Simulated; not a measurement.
# Ge6ZrCo6, LDA: a self-consistent calculation at fixed positions

Program: an electronic-structure code (development build), plane waves with its own PAW datasets. The cell matches entry 1535621 of the Crystallography Open Database, at 1.046 times its volume per atom.

## Input

Lengths are in Å, energies in eV and positions fractional. Keys for the starting density, mixing and convergence are left out.

```yaml
crystal:
  lattice:
    - [2.569055, 4.44973, 0.0]
    - [-2.569055, 4.44973, 0.0]
    - [0.0, 0.0, 7.926965]
  atoms:
    - { symbol: Ge, position: [0.3333, 0.3334, 0.0] }
    - { symbol: Ge, position: [0.6666, 0.6667, 0.0] }
    - { symbol: Ge, position: [0.0, 0.0, 0.3418] }
    - { symbol: Ge, position: [0.0, 0.0, 0.6582] }
    - { symbol: Zr, position: [0.0, 0.0, 0.0] }
    - { symbol: Co, position: [0.5, 0.5, 0.2491] }
    - { symbol: Co, position: [0.5, 0.0, 0.2491] }
    - { symbol: Co, position: [0.0, 0.5, 0.2491] }
    - { symbol: Co, position: [0.0, 0.5, 0.7509] }
    - { symbol: Co, position: [0.5, 0.0, 0.7509] }
    - { symbol: Co, position: [0.5, 0.5, 0.7509] }
    - { symbol: Ge, position: [0.3333, 0.3334, 0.5] }
    - { symbol: Ge, position: [0.6666, 0.6667, 0.5] }
kpoints:
  mp_grid: { grid: [4, 4, 3], shift: [0.0, 0.0, 0.5] }
magnetization:
  spin_polarized: false
scf:
  occupations: { method: fermi_dirac }
  lower_state_search: "off"
hamiltonian:
  pseudopotentials: { kind: paw }
  xc: lda
basis:
  ecutwfc: 420
```

## Result

- Free energy: -59753.0491 eV per cell, -4596.3884 eV per atom (its zero depends on the PAW datasets)
- Energy extrapolated to zero smearing: -59752.8863 eV per cell
- Valence electrons: 198
- k-points at the start of the run: 14
- Spin: not polarised

Electrons near each atom are the smooth valence density's integral over a sphere (radii in Å: Ge 1.40, Zr 1.40, Co 1.39). The spheres may overlap, only waves up to 11 Å⁻¹ are summed, and the values aren't ionic charges.

| Atom | Electrons |
|---|---|
| Ge 1 | 13.35 |
| Ge 2 | 13.35 |
| Ge 3 | 13.11 |
| Ge 4 | 13.11 |
| Zr 5 | 10.05 |
| Co 6 | 17.00 |
| Co 7 | 17.00 |
| Co 8 | 17.00 |
| Co 9 | 17.00 |
| Co 10 | 17.00 |
| Co 11 | 17.00 |
| Ge 12 | 13.18 |
| Ge 13 | 13.18 |

Long-wave Fourier components of the smooth valence density, as its integral over the cell times exp(-iG·r), in electrons:

| h k l | d, Å | Re | Im |
|---|---|---|---|
| 0 0 1 | 7.927 | -3.08 | 0.00 |
| 0 1 0 | 4.450 | -21.0 | 0.01 |
| 1 0 0 | 4.450 | -21.0 | -0.01 |
| 1 1 0 | 4.450 | -21.0 | 0.00 |
| 0 0 2 | 3.963 | -42.3 | 0.00 |
| 0 1 1 | 3.880 | -4.55 | 0.00 |
| 0 1 -1 | 3.880 | -4.55 | 0.00 |
| 1 0 1 | 3.880 | -4.55 | 0.00 |
| 1 0 -1 | 3.880 | -4.55 | 0.00 |
| 1 1 1 | 3.880 | -4.55 | 0.00 |
| 1 1 -1 | 3.880 | -4.55 | 0.00 |
| 0 1 2 | 2.960 | 3.88 | 0.01 |
| 0 1 -2 | 2.960 | 3.88 | 0.01 |
| 1 0 2 | 2.960 | 3.88 | -0.01 |

This state isn't known to be the ground state.
